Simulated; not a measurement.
# TeCu2Na2O6, r2SCAN: a self-consistent calculation at fixed positions

Program: an electronic-structure code (development build), plane waves with its own PAW datasets. The cell is strained, with displaced atoms. It was generated, and needn't be a real material.

## Input

Lengths are in Å, energies in eV and positions fractional. Keys for the starting density, mixing and convergence are left out.

```yaml
crystal:
  lattice:
    - [2.903532, 4.435044, -0.041994]
    - [2.997293, -4.496714, -0.028782]
    - [2.539649, -0.017559, -5.555037]
  atoms:
    - { symbol: Te, position: [0.99888, 0.979414, 0.014009] }
    - { symbol: Cu, position: [0.7009, 0.33666, 0.004619], spin: 1.0 }
    - { symbol: Cu, position: [0.331928, 0.638939, 0.015115], spin: -1.0 }
    - { symbol: Na, position: [0.17977, 0.810127, 0.500376] }
    - { symbol: Na, position: [0.82467, 0.17743, 0.50581] }
    - { symbol: O, position: [0.324433, 0.018056, 0.804677] }
    - { symbol: O, position: [0.964936, 0.623591, 0.200286] }
    - { symbol: O, position: [0.639101, 0.95965, 0.209458] }
    - { symbol: O, position: [0.03039, 0.362178, 0.772404] }
    - { symbol: O, position: [0.768138, 0.78945, 0.839417] }
    - { symbol: O, position: [0.225203, 0.23646, 0.178631] }
kpoints:
  mp_grid: { grid: [4, 4, 3], shift: [0.0, 0.5, 0.0] }
magnetization:
  spin_polarized: true
scf:
  occupations: { method: gaussian, width: 0.1975 }
hamiltonian:
  pseudopotentials: { kind: paw }
  xc: r2scan
basis:
  ecutwfc: 500
```

## Result

- Free energy: -26643.1931 eV per cell, -2422.1085 eV per atom (its zero depends on the PAW datasets)
- Energy extrapolated to zero smearing: -26643.1931 eV per cell
- Valence electrons: 108
- k-points at the start of the run: 24
- Spin: collinear
- Total spin moment of the cell: about 0.0 μB

Electrons near each atom are the smooth valence density's integral over a sphere (radii in Å: Te 1.40, Cu 1.40, Na 1.40, O 0.95). The spheres may overlap, only waves up to 11 Å⁻¹ are summed, and the values aren't ionic charges. The spin moments are the program's own, from other spheres that don't overlap.

| Atom | Electrons | Spin moment, μB |
|---|---|---|
| Te 1 | 15.16 | 0.00 |
| Cu 2 | 18.60 | 0.61 |
| Cu 3 | 18.69 | -0.65 |
| Na 4 | 8.34 | 0.00 |
| Na 5 | 8.36 | 0.00 |
| O 6 | 5.81 | -0.08 |
| O 7 | 5.77 | -0.08 |
| O 8 | 5.72 | 0.10 |
| O 9 | 5.65 | 0.15 |
| O 10 | 5.73 | -0.01 |
| O 11 | 5.67 | -0.04 |

Long-wave Fourier components of the smooth valence density, as the integral over the cell of the density times exp(-iG·r), in electrons:

| h k l | d, Å | Re | Im |
|---|---|---|---|
| 0 0 1 | 5.524 | 42.5 | -3.10 |
| 0 1 0 | 4.622 | 3.82 | 0.51 |
| 1 0 0 | 4.540 | 11.6 | 0.84 |
| 1 -1 0 | 4.465 | -13.7 | 3.21 |
| 0 1 1 | 4.439 | -9.70 | 2.17 |
| 1 0 1 | 4.377 | -6.42 | 2.87 |
| 1 -1 1 | 3.478 | 7.05 | 0.44 |
| 1 -1 -1 | 3.467 | 5.08 | 0.38 |
| 0 1 -1 | 3.038 | -12.4 | -0.55 |
| 1 0 -1 | 3.010 | -7.29 | 0.56 |
| 1 1 1 | 2.944 | 24.9 | -0.27 |
| 0 1 2 | 2.884 | -7.44 | 3.72 |
| 1 0 2 | 2.870 | -4.54 | 0.79 |
| 0 0 2 | 2.762 | 29.7 | -5.55 |

This state isn't known to be the ground state.
